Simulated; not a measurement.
# Zn6As4, r2SCAN: a self-consistent calculation at fixed positions

Program: an electronic-structure code (development build), plane waves with its own PAW datasets. The cell is strained, with displaced atoms. It was generated, and needn't be a real material.

## Input

Lengths are in Å, energies in eV and positions fractional. Keys for the starting density, mixing and convergence are left out.

```yaml
crystal:
  lattice:
    - [5.815746, -0.007557, 0.012952]
    - [-0.007557, 5.938528, -0.009612]
    - [0.012952, -0.009612, 5.788935]
  atoms:
    - { symbol: Zn, position: [0.992854, 0.476878, 0.484433] }
    - { symbol: Zn, position: [0.019697, 0.511884, 0.010685] }
    - { symbol: Zn, position: [0.506519, 0.036738, 0.460137] }
    - { symbol: Zn, position: [0.994685, 0.009733, 0.509226] }
    - { symbol: Zn, position: [0.476067, 0.991561, 0.009491] }
    - { symbol: Zn, position: [0.539647, 0.485412, 0.987132] }
    - { symbol: As, position: [0.246809, 0.23122, 0.260874] }
    - { symbol: As, position: [0.184771, 0.750088, 0.773702] }
    - { symbol: As, position: [0.773295, 0.730617, 0.204813] }
    - { symbol: As, position: [0.766941, 0.262887, 0.71909] }
kpoints:
  mp_grid: { grid: [3, 3, 3], shift: [0.5, 0.5, 0.0] }
magnetization:
  spin_polarized: false
scf:
  occupations: { method: fermi_dirac, width: 0.1039 }
  lower_state_search: "off"
hamiltonian:
  pseudopotentials: { kind: paw }
  xc: r2scan
basis:
  ecutwfc: 500
```

## Result

- Free energy: -39410.9216 eV per cell, -3941.0922 eV per atom (its zero depends on the PAW datasets)
- Energy extrapolated to zero smearing: -39410.9012 eV per cell
- Valence electrons: 132
- k-points at the start of the run: 14
- Spin: not polarised

Electrons near each atom are the smooth valence density's integral over a sphere (radii in Å: Zn 1.40, As 1.40). The spheres may overlap, only waves up to 11 Å⁻¹ are summed, and the values aren't ionic charges.

| Atom | Electrons |
|---|---|
| Zn 1 | 11.46 |
| Zn 2 | 11.68 |
| Zn 3 | 11.32 |
| Zn 4 | 11.39 |
| Zn 5 | 11.20 |
| Zn 6 | 11.25 |
| As 7 | 14.41 |
| As 8 | 14.29 |
| As 9 | 14.33 |
| As 10 | 14.37 |

Long-wave Fourier components of the smooth valence density, as the integral over the cell of the density times exp(-iG·r), in electrons:

| h k l | d, Å | Re | Im |
|---|---|---|---|
| 0 1 0 | 5.939 | -1.29 | -4.17 |
| 1 0 0 | 5.816 | 9.30 | 1.87 |
| 0 0 1 | 5.789 | 2.51 | -3.34 |
| 1 -1 0 | 4.160 | -19.1 | -12.5 |
| 0 1 -1 | 4.152 | -17.9 | 15.3 |
| 1 1 0 | 4.150 | -19.5 | 0.08 |
| 0 1 1 | 4.138 | -20.1 | 10.2 |
| 1 0 1 | 4.112 | -19.7 | 4.11 |
| 1 0 -1 | 4.094 | -16.4 | -6.43 |
| 1 -1 1 | 3.387 | 1.85 | -41.0 |
| 1 1 1 | 3.374 | -6.44 | 46.2 |
| 1 1 -1 | 3.371 | -0.44 | -47.4 |
| 1 -1 -1 | 3.370 | 1.94 | 31.0 |
| 0 2 0 | 2.969 | 9.26 | -4.45 |

This state isn't known to be the ground state.
